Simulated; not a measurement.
# NbMnF6, r2SCAN: a self-consistent calculation at fixed positions

Program: an electronic-structure code (development build), plane waves with its own PAW datasets. The cell is a known structure type with other elements put in, at an estimated volume. It was generated, and needn't be a real material.

## Input

Lengths are in Å, energies in eV and positions fractional. Keys for the starting density, mixing and convergence are left out.

```yaml
crystal:
  lattice:
    - [0.0, 5.57555444, 0.0]
    - [5.57555444, 0.0, 0.0]
    - [2.78777772, 2.78777772, -4.25347132]
  atoms:
    - { symbol: Nb, position: [0.0, 0.0, 0.0] }
    - { symbol: Mn, position: [0.5, 0.5, 0.0] }
    - { symbol: F, position: [0.244, 0.244, 0.0] }
    - { symbol: F, position: [0.244, 0.756, 0.0] }
    - { symbol: F, position: [0.756, 0.756, 0.0] }
    - { symbol: F, position: [0.756, 0.244, 0.0] }
    - { symbol: F, position: [0.216, 0.216, 0.568] }
    - { symbol: F, position: [0.784, 0.784, 0.432] }
kpoints:
  mp_grid: { grid: [4, 4, 4], shift: [0.0, 0.0, 0.5] }
magnetization:
  spin_polarized: true
scf:
  occupations: { method: fermi_dirac }
hamiltonian:
  pseudopotentials: { kind: paw }
  xc: r2scan
basis:
  ecutwfc: 500
```

## Result

- Free energy: -13332.9383 eV per cell, -1666.6173 eV per atom (its zero depends on the PAW datasets)
- Energy extrapolated to zero smearing: -13332.9257 eV per cell
- Valence electrons: 70
- k-points at the start of the run: 32 (the crystal's symmetry wasn't imposed)
- Spin: collinear
- Total spin moment of the cell: about 4.0 μB

Electrons near each atom are the smooth valence density's integral over a sphere (radii in Å: Nb 1.40, Mn 1.40, F 0.96). The spheres may overlap, only waves up to 11 Å⁻¹ are summed, and the values aren't ionic charges. The spin moments are the program's own, from other spheres that don't overlap.

| Atom | Electrons | Spin moment, μB |
|---|---|---|
| Nb 1 | 12.62 | -0.39 |
| Mn 2 | 14.14 | 4.12 |
| F 3 | 6.82 | 0.00 |
| F 4 | 6.83 | 0.00 |
| F 5 | 6.82 | 0.00 |
| F 6 | 6.83 | 0.00 |
| F 7 | 6.81 | 0.02 |
| F 8 | 6.81 | 0.02 |

Long-wave Fourier components of the smooth valence density, as the integral over the cell of the density times exp(-iG·r), in electrons:

| h k l | d, Å | Re | Im |
|---|---|---|---|
| 0 1 1 | 4.663 | 0.62 | 0.00 |
| 1 0 1 | 4.663 | 0.62 | 0.00 |
| 0 1 0 | 4.663 | 0.62 | 0.00 |
| 1 0 0 | 4.663 | 0.62 | 0.00 |
| 0 0 1 | 4.253 | 34.6 | 0.00 |
| 1 -1 0 | 3.942 | 32.2 | 0.00 |
| 1 1 1 | 3.942 | 32.2 | 0.00 |
| 1 1 2 | 2.892 | 6.72 | 0.00 |
| 1 -1 1 | 2.892 | 6.72 | 0.00 |
| 1 -1 -1 | 2.892 | 6.72 | 0.00 |
| 1 1 0 | 2.892 | 6.72 | 0.00 |
| 0 2 1 | 2.788 | 5.44 | 0.00 |
| 2 0 1 | 2.788 | 5.44 | 0.00 |
| 0 1 2 | 2.527 | -8.95 | 0.00 |

This state isn't known to be the ground state.
